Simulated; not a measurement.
# LaCoO3, a composed functional: a self-consistent calculation at fixed positions

Program: an electronic-structure code (development build), plane waves with its own PAW datasets. The cell is a slab in vacuum. It was generated, and needn't be a real material.

## Input

Lengths are in Å, energies in eV and positions fractional. Keys for the starting density, mixing and convergence are left out.

```yaml
crystal:
  lattice:
    - [3.869602, 0.0, 0.0]
    - [-0.002407, -3.949106, 0.0]
    - [0.0, 0.0, 19.05364637]
  atoms:
    - { symbol: La, position: [0.931058, 0.954591, 0.55005499] }
    - { symbol: Co, position: [0.497449, 0.507471, 0.45340975] }
    - { symbol: O, position: [0.445418, 0.469063, 0.55389117] }
    - { symbol: O, position: [0.479687, 0.972066, 0.45310455] }
    - { symbol: O, position: [0.978887, 0.483418, 0.44610884] }
kpoints:
  mp_grid: { grid: [5, 5, 1], shift: [0.0, 0.0, 0.0] }
magnetization:
  spin_polarized: false
scf:
  occupations: { method: methfessel_paxton, width: 0.0349 }
  lower_state_search: "off"
hamiltonian:
  pseudopotentials: { kind: paw }
  xc: { exchange: pbe, correlation: lyp }
efield:
  axis: 3
  dipole_correction: true
basis:
  ecutwfc: 420
```

## Result

- Free energy: -13076.5521 eV per cell, -2615.3104 eV per atom (its zero depends on the PAW datasets)
- Energy extrapolated to zero smearing: -13076.5516 eV per cell
- Valence electrons: 46
- k-points at the start of the run: 13
- Spin: not polarised

Electrons near each atom are the smooth valence density's integral over a sphere (radii in Å: La 1.40, Co 1.39, O 0.95). The spheres may overlap, only waves up to 11 Å⁻¹ are summed, and the values aren't ionic charges.

| Atom | Electrons |
|---|---|
| La 1 | 8.09 |
| Co 2 | 17.22 |
| O 3 | 5.57 |
| O 4 | 5.59 |
| O 5 | 5.56 |

Long-wave Fourier components of the smooth valence density, as its integral over the cell times exp(-iG·r), in electrons:

| h k l | d, Å | Re | Im |
|---|---|---|---|
| 0 0 1 | 19.054 | -43.2 | -3.39 |
| 0 0 2 | 9.527 | 35.5 | 6.70 |
| 0 0 3 | 6.351 | -24.5 | -9.64 |
| 0 0 4 | 4.763 | 12.3 | 11.8 |
| 0 1 0 | 3.949 | -13.4 | 1.64 |
| 1 0 0 | 3.870 | -13.5 | 0.44 |
| 0 1 1 | 3.867 | 12.8 | 2.50 |
| 0 1 -1 | 3.867 | 12.6 | -5.62 |
| 0 0 5 | 3.811 | -0.74 | -12.9 |
| 1 0 1 | 3.792 | 12.8 | 3.16 |
| 1 0 -1 | 3.792 | 13.1 | -3.96 |
| 0 1 2 | 3.648 | -10.9 | -6.21 |
| 0 1 -2 | 3.648 | -10.4 | 8.86 |
| 1 0 2 | 3.585 | -11.0 | -6.41 |

This state isn't known to be the ground state.
